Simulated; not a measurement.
# O6Cu3LuBa2, RPBE: a self-consistent calculation at fixed positions

Program: an electronic-structure code (development build), plane waves with its own PAW datasets. The cell is strained, with displaced atoms. It was generated, and needn't be a real material.

## Input

Lengths are in Å, energies in eV and positions fractional. Keys for the starting density, mixing and convergence are left out.

```yaml
crystal:
  lattice:
    - [3.775257, -0.019893, -0.056147]
    - [-0.019893, 3.767894, -0.013078]
    - [-0.173139, -0.040328, 11.526103]
  atoms:
    - { symbol: O, position: [0.004194, 0.984998, 0.152358] }
    - { symbol: O, position: [0.022319, 0.993157, 0.833267] }
    - { symbol: Cu, position: [0.974386, 0.992537, 0.35641] }
    - { symbol: Cu, position: [0.981943, 0.006729, 0.642346] }
    - { symbol: Lu, position: [0.512993, 0.478044, 0.510407] }
    - { symbol: Ba, position: [0.516613, 0.481617, 0.18286] }
    - { symbol: Ba, position: [0.523977, 0.489669, 0.806449] }
    - { symbol: Cu, position: [0.034965, 0.983749, 0.992179] }
    - { symbol: O, position: [0.018571, 0.470143, 0.380331] }
    - { symbol: O, position: [0.481198, 0.010272, 0.389156] }
    - { symbol: O, position: [0.976906, 0.492298, 0.631489] }
    - { symbol: O, position: [0.481365, 0.020117, 0.609911] }
kpoints:
  mp_grid: { grid: [5, 5, 2], shift: [0.5, 0.0, 0.5] }
magnetization:
  spin_polarized: false
scf:
  occupations: { method: fermi_dirac }
  lower_state_search: "off"
hamiltonian:
  pseudopotentials: { kind: paw }
  xc: rpbe
basis:
  ecutwfc: 420
```

## Result

- Free energy: -49974.7863 eV per cell, -4164.5655 eV per atom (its zero depends on the PAW datasets)
- Energy extrapolated to zero smearing: -49974.7510 eV per cell
- Valence electrons: 138
- k-points at the start of the run: 25
- Spin: not polarised

Electrons near each atom are the smooth valence density's integral over a sphere (radii in Å: O 0.95, Cu 1.40, Lu 1.40, Ba 1.40). The spheres may overlap, only waves up to 11 Å⁻¹ are summed, and the values aren't ionic charges.

| Atom | Electrons |
|---|---|
| O 1 | 5.65 |
| O 2 | 5.69 |
| Cu 3 | 19.42 |
| Cu 4 | 19.56 |
| Lu 5 | 23.20 |
| Ba 6 | 7.43 |
| Ba 7 | 7.45 |
| Cu 8 | 19.07 |
| O 9 | 5.72 |
| O 10 | 5.71 |
| O 11 | 5.78 |
| O 12 | 5.79 |

Long-wave Fourier components of the smooth valence density, as its integral over the cell times exp(-iG·r), in electrons:

| h k l | d, Å | Re | Im |
|---|---|---|---|
| 0 0 1 | 11.522 | -32.8 | 3.20 |
| 0 0 2 | 5.761 | 18.4 | -2.30 |
| 0 0 3 | 3.841 | 18.2 | 3.37 |
| 1 0 0 | 3.774 | 27.9 | 1.79 |
| 0 1 0 | 3.768 | 28.7 | -3.31 |
| 1 0 -1 | 3.619 | 17.5 | -6.68 |
| 0 1 -1 | 3.589 | 15.2 | 6.55 |
| 0 1 1 | 3.574 | 17.0 | 4.99 |
| 1 0 1 | 3.555 | 17.4 | -6.83 |
| 1 0 -2 | 3.201 | -11.4 | -6.93 |
| 0 1 -2 | 3.164 | -4.72 | -4.67 |
| 0 1 2 | 3.143 | -7.38 | 2.87 |
| 1 0 2 | 3.114 | -8.52 | 0.23 |
| 0 0 4 | 2.881 | -17.8 | -1.81 |

This state isn't known to be the ground state.
